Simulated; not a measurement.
# NiFe, PBE: a self-consistent calculation at fixed positions

Program: an electronic-structure code (development build), plane waves with its own PAW datasets. The cell is a known structure type with other elements put in, at an estimated volume, with no exact symmetry. It was generated, and needn't be a real material.

## Input

Lengths are in Å, energies in eV and positions fractional. Keys for the starting density, mixing and convergence are left out.

```yaml
crystal:
  lattice:
    - [2.8604382, -0.01987236, 0.08261385]
    - [-0.08380423, 2.90513635, 0.06055284]
    - [-0.08901721, -0.0046415, 2.93990875]
  atoms:
    - { symbol: Ni, position: [0.981025711, 0.036183251, 0.023647217], spin: 1.78, spin_axis: [0.0, 0.0, 1.0] }
    - { symbol: Fe, position: [0.478277752, 0.465866411, 0.526389182], spin: 3.56, spin_axis: [0.86603, 0.0, 0.5] }
kpoints:
  mp_grid: { grid: [6, 6, 6], shift: [0.5, 0.5, 0.0] }
magnetization:
  noncollinear: true
  spin_orbit: false
scf:
  occupations: { method: fermi_dirac }
hamiltonian:
  pseudopotentials: { kind: paw }
  xc: pbe
basis:
  ecutwfc: 420
```

## Result

The moments were held by a constraint that the input above leaves out: spin_locking {"lock_directions": true}.

- Free energy: -10319.8193 eV per cell, -5159.9096 eV per atom (its zero depends on the PAW datasets)
- Energy extrapolated to zero smearing: -10319.7646 eV per cell
- Valence electrons: 34
- k-points at the start of the run: 108
- Spin: spinor wavefunctions
- Total spin moment of the cell: about (2.5, 0.0, 1.9) μB

Electrons near each atom are the smooth valence density's integral over a sphere (radii in Å: Ni 1.38, Fe 1.40). The spheres may overlap, only waves up to 11 Å⁻¹ are summed, and the values aren't ionic charges. The spin moments are the program's own, under a smooth weight round each atom that overlaps its neighbours', so an atom can show some of a neighbour's spin and they needn't add up to the total.

| Atom | Electrons | Spin moment (x, y, z), μB |
|---|---|---|
| Ni 1 | 17.81 | 0.06, 0.00, 0.55 |
| Fe 2 | 15.67 | 2.38, 0.00, 1.37 |

Long-wave Fourier components of the smooth valence density, as its integral over the cell times exp(-iG·r), in electrons:

| h k l | d, Å | Re | Im |
|---|---|---|---|
| 0 0 1 | 2.941 | 2.23 | -0.14 |
| 0 1 0 | 2.905 | 2.13 | -5.43 |
| 1 0 0 | 2.860 | 2.23 | 0.07 |
| 0 1 1 | 2.088 | 18.7 | -3.54 |
| 1 -1 0 | 2.075 | 18.7 | 2.98 |
| 1 0 -1 | 2.051 | 18.4 | 5.37 |
| 1 0 1 | 2.050 | 19.2 | -0.56 |
| 0 1 -1 | 2.046 | 18.5 | 2.33 |
| 1 1 0 | 2.003 | 18.2 | 1.74 |
| 1 -1 -1 | 1.707 | 0.90 | 3.66 |
| 1 -1 1 | 1.683 | 1.97 | 3.42 |
| 1 1 1 | 1.666 | 1.76 | -3.49 |
| 1 1 -1 | 1.645 | 2.79 | -2.98 |
| 0 0 2 | 1.470 | 12.8 | -4.11 |
